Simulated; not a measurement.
# KAlS2O8, r2SCAN: a self-consistent calculation at fixed positions

Program: an electronic-structure code (development build), plane waves with its own PAW datasets. The cell is a slab in vacuum. It was generated, and needn't be a real material.

## Input

Lengths are in Å, energies in eV and positions fractional. Keys for the starting density, mixing and convergence are left out.

```yaml
crystal:
  lattice:
    - [8.027982, 0.0, 0.0]
    - [-0.032838, 4.641885, 0.0]
    - [0.0, 0.0, 19.7395607]
  atoms:
    - { symbol: K, position: [0.004585, 0.252633, 0.49362433] }
    - { symbol: Al, position: [0.505304, 0.253505, 0.50333389] }
    - { symbol: S, position: [0.236405, 0.770598, 0.430913] }
    - { symbol: S, position: [0.768432, 0.771135, 0.56342438] }
    - { symbol: O, position: [0.011221, 0.748221, 0.43060735] }
    - { symbol: O, position: [0.96528, 0.77553, 0.56474215] }
    - { symbol: O, position: [0.325083, 0.412435, 0.56939265] }
    - { symbol: O, position: [0.318108, 0.905984, 0.50068055] }
    - { symbol: O, position: [0.318639, 0.40996, 0.43302469] }
    - { symbol: O, position: [0.706321, 0.454811, 0.56086622] }
    - { symbol: O, position: [0.673932, 0.443465, 0.43087431] }
    - { symbol: O, position: [0.713104, 0.927432, 0.50291449] }
kpoints:
  mp_grid: { grid: [3, 4, 1], shift: [0.0, 0.0, 0.0] }
magnetization:
  spin_polarized: false
scf:
  occupations: { method: gaussian, width: 0.0633 }
  lower_state_search: "off"
hamiltonian:
  pseudopotentials: { kind: paw }
  xc: r2scan
efield:
  axis: 3
  dipole_correction: true
  amplitude: -0.036
basis:
  ecutwfc: 500
```

## Result

- Free energy: -8428.9088 eV per cell, -702.4091 eV per atom (its zero depends on the PAW datasets)
- Energy extrapolated to zero smearing: -8428.8933 eV per cell
- Valence electrons: 72
- k-points at the start of the run: 7
- Spin: not polarised

Electrons near each atom are the smooth valence density's integral over a sphere (radii in Å: K 1.40, Al 1.40, S 1.32, O 0.95). The spheres may overlap, only waves up to 11 Å⁻¹ are summed, and the values aren't ionic charges.

| Atom | Electrons |
|---|---|
| K 1 | 7.88 |
| Al 2 | 1.85 |
| S 3 | 5.96 |
| S 4 | 8.05 |
| O 5 | 5.46 |
| O 6 | 5.70 |
| O 7 | 5.31 |
| O 8 | 5.66 |
| O 9 | 5.53 |
| O 10 | 5.80 |
| O 11 | 5.29 |
| O 12 | 5.90 |

Long-wave Fourier components of the smooth valence density, as its integral over the cell times exp(-iG·r), in electrons:

| h k l | d, Å | Re | Im |
|---|---|---|---|
| 0 0 1 | 19.740 | -67.0 | -0.72 |
| 0 0 2 | 9.870 | 53.1 | 1.11 |
| 1 0 0 | 8.028 | 5.42 | 1.26 |
| 1 0 1 | 7.436 | -9.57 | -1.44 |
| 1 0 -1 | 7.436 | -0.63 | -1.20 |
| 0 0 3 | 6.580 | -34.1 | -0.98 |
| 1 0 2 | 6.228 | 12.1 | 1.68 |
| 1 0 -2 | 6.228 | -3.63 | 1.25 |
| 1 0 3 | 5.089 | -12.5 | -1.83 |
| 1 0 -3 | 5.089 | 6.46 | -1.26 |
| 0 0 4 | 4.935 | 14.5 | 0.37 |
| 0 1 0 | 4.642 | -8.47 | 6.61 |
| 0 1 1 | 4.519 | 6.67 | -5.20 |
| 0 1 -1 | 4.519 | 7.13 | -6.30 |

This state isn't known to be the ground state.
